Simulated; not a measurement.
# Ni6Mo2, PBE with spin-orbit coupling: a self-consistent calculation at fixed positions

Program: an electronic-structure code (development build), plane waves with its own PAW datasets. The cell is strained, with displaced atoms. It was generated, and needn't be a real material.

## Input

Lengths are in Å, energies in eV and positions fractional. Keys for the starting density, mixing and convergence are left out.

```yaml
crystal:
  lattice:
    - [4.750782, -0.065922, -0.038308]
    - [-0.05504, 4.28761, -0.002137]
    - [-0.033648, -0.002249, 4.339499]
  atoms:
    - { symbol: Ni, position: [0.254332, 0.996251, 0.16357] }
    - { symbol: Ni, position: [0.746617, 0.008362, 0.161896] }
    - { symbol: Ni, position: [0.754878, 0.495329, 0.849322] }
    - { symbol: Ni, position: [0.247827, 0.496823, 0.851528] }
    - { symbol: Ni, position: [0.995739, 0.507671, 0.341971] }
    - { symbol: Ni, position: [0.508315, 0.003334, 0.656782] }
    - { symbol: Mo, position: [0.997031, 0.995246, 0.653794] }
    - { symbol: Mo, position: [0.493854, 0.505635, 0.335326] }
kpoints:
  mp_grid: { grid: [4, 4, 4], shift: [0.0, 0.5, 0.0] }
magnetization:
  noncollinear: true
  spin_orbit: true
scf:
  occupations: { method: fermi_dirac }
hamiltonian:
  pseudopotentials: { kind: paw_fr }
  xc: pbe
basis:
  ecutwfc: 420
```

## Result

- Free energy: -44954.7098 eV per cell, -5619.3387 eV per atom (its zero depends on the PAW datasets)
- Energy extrapolated to zero smearing: -44954.6329 eV per cell
- Valence electrons: 136
- k-points at the start of the run: 32
- Spin: spinor wavefunctions, with every site's spin moment under 0.01 μB

Electrons near each atom are the smooth valence density's integral over a sphere (radii in Å: Ni 1.38, Mo 1.40). The spheres may overlap, only waves up to 11 Å⁻¹ are summed, and the values aren't ionic charges.

| Atom | Electrons |
|---|---|
| Ni 1 | 18.35 |
| Ni 2 | 18.36 |
| Ni 3 | 18.33 |
| Ni 4 | 18.33 |
| Ni 5 | 18.43 |
| Ni 6 | 18.40 |
| Mo 7 | 13.14 |
| Mo 8 | 13.15 |

Long-wave Fourier components of the smooth valence density, as the integral over the cell of the density times exp(-iG·r), in electrons:

| h k l | d, Å | Re | Im |
|---|---|---|---|
| 1 0 0 | 4.749 | -0.05 | 1.04 |
| 0 0 1 | 4.339 | 6.37 | -1.88 |
| 0 1 0 | 4.286 | 0.00 | -0.12 |
| 1 0 -1 | 3.229 | 0.51 | 7.93 |
| 1 -1 0 | 3.225 | -14.1 | -0.09 |
| 1 0 1 | 3.178 | -1.26 | -9.13 |
| 1 1 0 | 3.140 | -11.8 | 1.73 |
| 0 1 -1 | 3.051 | -3.51 | 8.43 |
| 0 1 1 | 3.047 | -1.40 | -10.6 |
| 1 -1 -1 | 2.601 | 6.28 | -0.24 |
| 1 -1 1 | 2.576 | 5.00 | 0.94 |
| 1 1 -1 | 2.558 | 7.51 | 0.21 |
| 1 1 1 | 2.530 | 6.05 | -1.39 |
| 2 0 0 | 2.375 | -12.4 | 0.60 |

This state isn't known to be the ground state.
